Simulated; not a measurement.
# Au4CdAl2, r2SCAN: a self-consistent calculation at fixed positions

Program: an electronic-structure code (development build), plane waves with its own PAW datasets. The cell is a known structure type with other elements put in, at an estimated volume. It was generated, and needn't be a real material.

## Input

Lengths are in Å, energies in eV and positions fractional. Keys for the starting density, mixing and convergence are left out.

```yaml
crystal:
  lattice:
    - [0.0, 5.50664, 0.0]
    - [5.50664, 0.0, 0.0]
    - [2.75332, 2.75332, -5.106804]
  atoms:
    - { symbol: Au, position: [0.37, 0.38, 0.74] }
    - { symbol: Au, position: [0.62, 0.11, 0.26] }
    - { symbol: Au, position: [0.89, 0.88, 0.74] }
    - { symbol: Au, position: [0.12, 0.63, 0.26] }
    - { symbol: Cd, position: [0.5, 0.5, 0.0] }
    - { symbol: Al, position: [0.75, 0.25, 0.5] }
    - { symbol: Al, position: [0.0, 0.0, 0.0] }
kpoints:
  mp_grid: { grid: [4, 4, 4], shift: [0.0, 0.0, 0.5] }
magnetization:
  spin_polarized: false
scf:
  occupations: { method: gaussian, width: 0.0404 }
  lower_state_search: "off"
hamiltonian:
  pseudopotentials: { kind: paw }
  xc: r2scan
basis:
  ecutwfc: 500
```

## Result

- Free energy: -61999.7806 eV per cell, -8857.1115 eV per atom (its zero depends on the PAW datasets)
- Energy extrapolated to zero smearing: -61999.7790 eV per cell
- Valence electrons: 102
- k-points at the start of the run: 12
- Spin: not polarised

Electrons near each atom are the smooth valence density's integral over a sphere (radii in Å: Au 1.40, Cd 1.40, Al 1.40). The spheres may overlap, only waves up to 11 Å⁻¹ are summed, and the values aren't ionic charges.

| Atom | Electrons |
|---|---|
| Au 1 | 18.10 |
| Au 2 | 18.10 |
| Au 3 | 18.10 |
| Au 4 | 18.10 |
| Cd 5 | 19.42 |
| Al 6 | 2.73 |
| Al 7 | 2.79 |

Long-wave Fourier components of the smooth valence density, as its integral over the cell times exp(-iG·r), in electrons:

| h k l | d, Å | Re | Im |
|---|---|---|---|
| 0 0 1 | 5.107 | 13.2 | 0.00 |
| 0 1 0 | 4.847 | -13.9 | -0.21 |
| 0 1 1 | 4.847 | -13.9 | 0.21 |
| 1 0 0 | 4.847 | -13.9 | 0.21 |
| 1 0 1 | 4.847 | -13.9 | -0.21 |
| 1 1 1 | 3.894 | 15.6 | 0.00 |
| 1 -1 0 | 3.894 | 15.6 | 0.00 |
| 1 1 0 | 3.096 | 14.8 | 48.0 |
| 1 1 2 | 3.096 | 14.8 | -48.0 |
| 1 -1 1 | 3.096 | 14.8 | 48.0 |
| 1 -1 -1 | 3.096 | 14.8 | -48.0 |
| 0 1 2 | 2.896 | -13.9 | -1.20 |
| 0 1 -1 | 2.896 | -13.9 | 1.20 |
| 1 0 2 | 2.896 | -13.9 | 1.20 |

This state isn't known to be the ground state.
